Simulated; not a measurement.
# Os, PBE: a self-consistent calculation at fixed positions

Program: an electronic-structure code (development build), plane waves with its own PAW datasets. The system is an isolated atom, molecule or cluster in a periodic box.

## Input

Lengths are in Å, energies in eV and positions fractional. Keys for the starting density, mixing and convergence are left out.

```yaml
crystal:
  lattice:
    - [10.012355, 0.0, 0.0]
    - [0.0, 8.256723, 0.0]
    - [0.0, 0.0, 9.039662]
  atoms:
    - { symbol: Os, position: [0.456209, 0.446642, 0.528522] }
kpoints:
  mp_grid: { grid: [1, 1, 1], shift: [0.0, 0.0, 0.0] }
magnetization:
  spin_polarized: false
scf:
  occupations: { method: fermi_dirac }
  lower_state_search: "off"
hamiltonian:
  pseudopotentials: { kind: paw }
  xc: pbe
basis:
  ecutwfc: 420
```

## Result

- Free energy: -11374.2958 eV per cell, -11374.2958 eV per atom (its zero depends on the PAW datasets)
- Energy extrapolated to zero smearing: -11373.9254 eV per cell
- Valence electrons: 16
- k-points at the start of the run: 1
- Spin: not polarised

Electrons near each atom are the smooth valence density's integral over a sphere (radii in Å: Os 1.40). The spheres may overlap, only waves up to 11 Å⁻¹ are summed, and the values aren't ionic charges.

| Atom | Electrons |
|---|---|
| Os 1 | 14.05 |

Long-wave Fourier components of the smooth valence density, as its integral over the cell times exp(-iG·r), in electrons:

| h k l | d, Å | Re | Im |
|---|---|---|---|
| 1 0 0 | 10.012 | -14.5 | -4.09 |
| 0 0 1 | 9.040 | -14.6 | 2.65 |
| 0 1 0 | 8.257 | -13.8 | -4.81 |
| 1 0 1 | 6.710 | 13.9 | 1.34 |
| 1 0 -1 | 6.710 | 12.6 | 6.14 |
| 1 1 0 | 6.370 | 11.3 | 7.91 |
| 1 -1 0 | 6.370 | 13.8 | -0.83 |
| 0 1 1 | 6.096 | 13.5 | 2.12 |
| 0 1 -1 | 6.096 | 11.9 | 6.70 |
| 1 1 1 | 5.207 | -11.7 | -5.39 |
| 1 1 -1 | 5.207 | -9.08 | -9.16 |
| 1 -1 1 | 5.207 | -12.5 | 3.06 |
| 1 -1 -1 | 5.207 | -12.8 | -1.53 |
| 2 0 0 | 5.006 | 10.8 | 6.64 |

This state isn't known to be the ground state.
